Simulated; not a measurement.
# Ta4P4, r2SCAN: a self-consistent calculation at fixed positions

Program: an electronic-structure code (development build), plane waves with its own PAW datasets. The cell is strained, with displaced atoms. It was generated, and needn't be a real material.

## Input

Lengths are in Å, energies in eV and positions fractional. Keys for the starting density, mixing and convergence are left out.

```yaml
crystal:
  lattice:
    - [-0.065328, 6.778625, 0.071252]
    - [3.39183, -0.032664, -0.008824]
    - [1.694674, 1.617397, -5.734157]
  atoms:
    - { symbol: Ta, position: [0.990029, 0.995197, 0.022591] }
    - { symbol: Ta, position: [0.498293, 0.002024, 0.978435] }
    - { symbol: Ta, position: [0.393039, 0.274407, 0.502919] }
    - { symbol: Ta, position: [0.87582, 0.243649, 0.50695] }
    - { symbol: P, position: [0.23813, 0.46713, 0.000631] }
    - { symbol: P, position: [0.737736, 0.526112, 0.965017] }
    - { symbol: P, position: [0.120549, 0.709409, 0.493312] }
    - { symbol: P, position: [0.595303, 0.738657, 0.533038] }
kpoints:
  mp_grid: { grid: [3, 6, 3], shift: [0.5, 0.5, 0.0] }
magnetization:
  spin_polarized: false
scf:
  occupations: { method: fermi_dirac, width: 0.0487 }
  lower_state_search: "off"
hamiltonian:
  pseudopotentials: { kind: paw }
  xc: r2scan
basis:
  ecutwfc: 500
```

## Result

- Free energy: -42813.9581 eV per cell, -5351.7448 eV per atom (its zero depends on the PAW datasets)
- Energy extrapolated to zero smearing: -42813.9378 eV per cell
- Valence electrons: 72
- k-points at the start of the run: 27
- Spin: not polarised

Electrons near each atom are the smooth valence density's integral over a sphere (radii in Å: Ta 1.40, P 1.39). The spheres may overlap, only waves up to 11 Å⁻¹ are summed, and the values aren't ionic charges.

| Atom | Electrons |
|---|---|
| Ta 1 | 11.37 |
| Ta 2 | 11.51 |
| Ta 3 | 11.63 |
| Ta 4 | 11.41 |
| P 5 | 5.15 |
| P 6 | 5.11 |
| P 7 | 5.09 |
| P 8 | 5.40 |

Long-wave Fourier components of the smooth valence density, as the integral over the cell of the density times exp(-iG·r), in electrons:

| h k l | d, Å | Re | Im |
|---|---|---|---|
| 1 0 0 | 6.537 | -1.24 | 0.98 |
| 0 0 1 | 5.747 | -0.24 | 2.00 |
| 1 0 1 | 5.024 | -0.35 | -3.27 |
| 1 0 -1 | 3.842 | 1.83 | 2.83 |
| 2 0 0 | 3.269 | 13.0 | 10.5 |
| 0 1 1 | 3.257 | 11.8 | 9.73 |
| 0 1 0 | 3.248 | 8.68 | -10.2 |
| 2 0 1 | 3.232 | 7.39 | -10.0 |
| 1 -1 0 | 3.024 | 0.65 | 1.03 |
| 1 1 1 | 2.982 | -1.35 | -2.68 |
| 1 0 2 | 2.931 | -0.52 | -2.75 |
| 0 0 2 | 2.873 | 30.8 | -0.69 |
| 1 -1 -1 | 2.853 | 0.60 | 0.83 |
| 1 1 0 | 2.806 | 0.73 | 1.67 |

This state isn't known to be the ground state.
